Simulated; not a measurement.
# AuB, PBE: a self-consistent calculation at fixed positions

Program: an electronic-structure code (development build), plane waves with its own PAW datasets. The cell is a known structure type with other elements put in, at an estimated volume. It was generated, and needn't be a real material.

## Input

Lengths are in Å, energies in eV and positions fractional. Keys for the starting density, mixing and convergence are left out.

```yaml
crystal:
  lattice:
    - [0.0, 2.292125, 2.292125]
    - [2.292125, 0.0, 2.292125]
    - [2.292125, 2.292125, 0.0]
  atoms:
    - { symbol: Au, position: [0.0, 0.0, 0.0] }
    - { symbol: B, position: [0.5, 0.5, 0.5] }
kpoints:
  mp_grid: { grid: [7, 7, 7], shift: [0.0, 0.0, 0.0] }
magnetization:
  spin_polarized: false
scf:
  occupations: { method: fermi_dirac, width: 0.0186 }
  lower_state_search: "off"
hamiltonian:
  pseudopotentials: { kind: paw }
  xc: pbe
basis:
  ecutwfc: 420
```

## Result

- Free energy: -13303.2060 eV per cell, -6651.6030 eV per atom (its zero depends on the PAW datasets)
- Energy extrapolated to zero smearing: -13303.2055 eV per cell
- Valence electrons: 22
- k-points at the start of the run: 20
- Spin: not polarised

Electrons near each atom are the smooth valence density's integral over a sphere (radii in Å: Au 1.40, B 1.15). The spheres may overlap, only waves up to 11 Å⁻¹ are summed, and the values aren't ionic charges.

| Atom | Electrons |
|---|---|
| Au 1 | 18.16 |
| B 2 | 2.80 |

Long-wave Fourier components of the smooth valence density, as its integral over the cell times exp(-iG·r), in electrons:

| h k l | d, Å | Re | Im |
|---|---|---|---|
| 0 0 1 | 2.647 | 9.27 | 0.00 |
| 0 1 0 | 2.647 | 9.27 | 0.00 |
| 1 0 0 | 2.647 | 9.27 | 0.00 |
| 1 1 1 | 2.647 | 9.27 | 0.00 |
| 0 1 1 | 2.292 | 9.33 | 0.00 |
| 1 0 1 | 2.292 | 9.33 | 0.00 |
| 1 1 0 | 2.292 | 9.33 | 0.00 |
| 1 2 1 | 1.621 | 4.69 | 0.00 |
| 2 1 1 | 1.621 | 4.69 | 0.00 |
| 0 1 -1 | 1.621 | 4.69 | 0.00 |
| 1 0 -1 | 1.621 | 4.69 | 0.00 |
| 1 1 2 | 1.621 | 4.69 | 0.00 |
| 1 -1 0 | 1.621 | 4.69 | 0.00 |
| 0 1 2 | 1.382 | 2.95 | 0.00 |

This state isn't known to be the ground state.
